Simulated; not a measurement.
# Fe4Cr4As4, PBE: a self-consistent calculation at fixed positions

Program: an electronic-structure code (development build), plane waves with its own PAW datasets. The cell is a known structure type with other elements put in, then strained and with its atoms displaced. It was generated, and needn't be a real material.

## Input

Lengths are in Å, energies in eV and positions fractional. Keys for the starting density, mixing and convergence are left out.

```yaml
crystal:
  lattice:
    - [6.124711, 0.013448, 0.042139]
    - [0.008228, 3.769173, 0.010486]
    - [0.048099, 0.019562, 6.942482]
  atoms:
    - { symbol: Fe, position: [0.125406, 0.210801, 0.587858] }
    - { symbol: Fe, position: [0.314421, 0.787089, 0.05701] }
    - { symbol: Fe, position: [0.670506, 0.204562, 0.940984] }
    - { symbol: Fe, position: [0.875603, 0.716839, 0.441917] }
    - { symbol: Cr, position: [0.991019, 0.256925, 0.175722] }
    - { symbol: Cr, position: [0.463782, 0.779127, 0.682698] }
    - { symbol: Cr, position: [0.502222, 0.321818, 0.289931] }
    - { symbol: Cr, position: [0.956544, 0.73618, 0.811434] }
    - { symbol: As, position: [0.799991, 0.226305, 0.649542] }
    - { symbol: As, position: [0.722349, 0.77355, 0.129696] }
    - { symbol: As, position: [0.273326, 0.261869, 0.916387] }
    - { symbol: As, position: [0.213068, 0.744458, 0.351517] }
kpoints:
  mp_grid: { grid: [3, 5, 3], shift: [0.5, 0.0, 0.0] }
magnetization:
  spin_polarized: false
scf:
  occupations: { method: fermi_dirac }
  lower_state_search: "off"
hamiltonian:
  pseudopotentials: { kind: paw }
  xc: pbe
basis:
  ecutwfc: 420
```

## Result

- Free energy: -50853.9719 eV per cell, -4237.8310 eV per atom (its zero depends on the PAW datasets)
- Energy extrapolated to zero smearing: -50853.6432 eV per cell
- Valence electrons: 180
- k-points at the start of the run: 23
- Spin: not polarised

Electrons near each atom are the smooth valence density's integral over a sphere (radii in Å: Fe 1.40, Cr 1.40, As 1.40). The spheres may overlap, only waves up to 11 Å⁻¹ are summed, and the values aren't ionic charges.

| Atom | Electrons |
|---|---|
| Fe 1 | 16.34 |
| Fe 2 | 16.75 |
| Fe 3 | 16.53 |
| Fe 4 | 16.30 |
| Cr 5 | 13.53 |
| Cr 6 | 13.08 |
| Cr 7 | 13.34 |
| Cr 8 | 13.57 |
| As 9 | 15.08 |
| As 10 | 14.79 |
| As 11 | 14.88 |
| As 12 | 14.83 |

Long-wave Fourier components of the smooth valence density, as its integral over the cell times exp(-iG·r), in electrons:

| h k l | d, Å | Re | Im |
|---|---|---|---|
| 0 0 1 | 6.942 | 8.43 | -0.67 |
| 1 0 0 | 6.124 | 10.8 | 0.41 |
| 1 0 1 | 4.624 | -22.9 | 2.70 |
| 1 0 -1 | 4.561 | -14.4 | -4.36 |
| 0 1 0 | 3.769 | 5.11 | 1.18 |
| 0 0 2 | 3.471 | 2.39 | -7.83 |
| 0 1 1 | 3.320 | 18.4 | 2.79 |
| 0 1 -1 | 3.305 | -7.98 | -13.8 |
| 1 1 0 | 3.216 | 3.26 | -0.96 |
| 1 -1 0 | 3.204 | -4.93 | 1.01 |
| 2 0 0 | 3.062 | -15.3 | 9.55 |
| 1 0 2 | 3.038 | 9.78 | -6.44 |
| 1 0 -2 | 3.002 | -5.23 | -2.83 |
| 1 1 1 | 2.932 | 5.19 | 1.30 |

This state isn't known to be the ground state.
